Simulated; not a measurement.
# K4Te4Mn2, LDA +U: a self-consistent calculation at fixed positions

Program: an electronic-structure code (development build), plane waves with its own PAW datasets. The cell is a slab in vacuum. It was generated, and needn't be a real material.

## Input

Lengths are in Å, energies in eV and positions fractional. Keys for the starting density, mixing and convergence are left out.

```yaml
crystal:
  lattice:
    - [7.701748, 0.0, 0.0]
    - [0.308492, -7.072192, 0.0]
    - [0.0, 0.0, 17.260309]
  atoms:
    - { symbol: K, position: [0.61278, 0.720926, 0.321994] }
    - { symbol: K, position: [0.940705, 0.731485, 0.082488] }
    - { symbol: K, position: [0.612911, 0.240217, 0.096913] }
    - { symbol: K, position: [0.95646, 0.205797, 0.321663] }
    - { symbol: Te, position: [0.451354, 0.723335, 0.123299] }
    - { symbol: Te, position: [0.070176, 0.707135, 0.283463] }
    - { symbol: Te, position: [0.487435, 0.150038, 0.280106] }
    - { symbol: Te, position: [0.093742, 0.206829, 0.131025] }
    - { symbol: Mn, position: [0.289889, 0.97899, 0.213006] }
    - { symbol: Mn, position: [0.271756, 0.48496, 0.215517] }
kpoints:
  mp_grid: { grid: [3, 3, 1], shift: [0.5, 0.5, 0.0] }
magnetization:
  spin_polarized: false
scf:
  occupations: { method: fermi_dirac }
  lower_state_search: "off"
hamiltonian:
  pseudopotentials: { kind: paw }
  xc: lda
  hubbard:
    projectors: all-electron-ortho-atomic
    sites: [{ species: Mn, l: d, u_eff: 5.07 }]
basis:
  ecutwfc: 420
```

## Result

- Free energy: -40968.9211 eV per cell, -4096.8921 eV per atom (its zero depends on the PAW datasets)
- Energy extrapolated to zero smearing: -40968.9034 eV per cell
- Valence electrons: 130
- k-points at the start of the run: 5
- Spin: not polarised

Electrons near each atom are the smooth valence density's integral over a sphere (radii in Å: K 1.40, Te 1.40, Mn 1.40). The spheres may overlap, only waves up to 11 Å⁻¹ are summed, and the values aren't ionic charges.

| Atom | Electrons |
|---|---|
| K 1 | 7.82 |
| K 2 | 7.79 |
| K 3 | 7.81 |
| K 4 | 7.80 |
| Te 5 | 14.15 |
| Te 6 | 14.22 |
| Te 7 | 14.30 |
| Te 8 | 14.17 |
| Mn 9 | 14.49 |
| Mn 10 | 14.22 |

Eigenvalues of the Hubbard occupation matrices (for one spin):

- Mn 9 3d: 0.17 0.24 0.55 0.98 0.98
- Mn 10 3d: 0.07 0.08 0.89 0.95 0.97

Long-wave Fourier components of the smooth valence density, as its integral over the cell times exp(-iG·r), in electrons:

| h k l | d, Å | Re | Im |
|---|---|---|---|
| 0 0 1 | 17.260 | 29.5 | -108 |
| 0 0 2 | 8.630 | -57.4 | -32.6 |
| 1 0 0 | 7.694 | -5.59 | -32.5 |
| 0 1 0 | 7.072 | 6.37 | 3.27 |
| 1 0 1 | 7.028 | -34.0 | -3.96 |
| 1 0 -1 | 7.028 | 29.7 | -15.4 |
| 0 1 1 | 6.544 | 1.57 | -5.63 |
| 0 1 -1 | 6.544 | -2.33 | 6.33 |
| 0 0 3 | 5.753 | -8.80 | 13.7 |
| 1 0 2 | 5.743 | -13.2 | 33.3 |
| 1 0 -2 | 5.743 | 24.0 | 24.5 |
| 0 1 2 | 5.470 | -6.28 | 0.82 |
| 0 1 -2 | 5.470 | -3.35 | -0.45 |
| 1 1 0 | 5.324 | -4.40 | -1.36 |

This state isn't known to be the ground state.
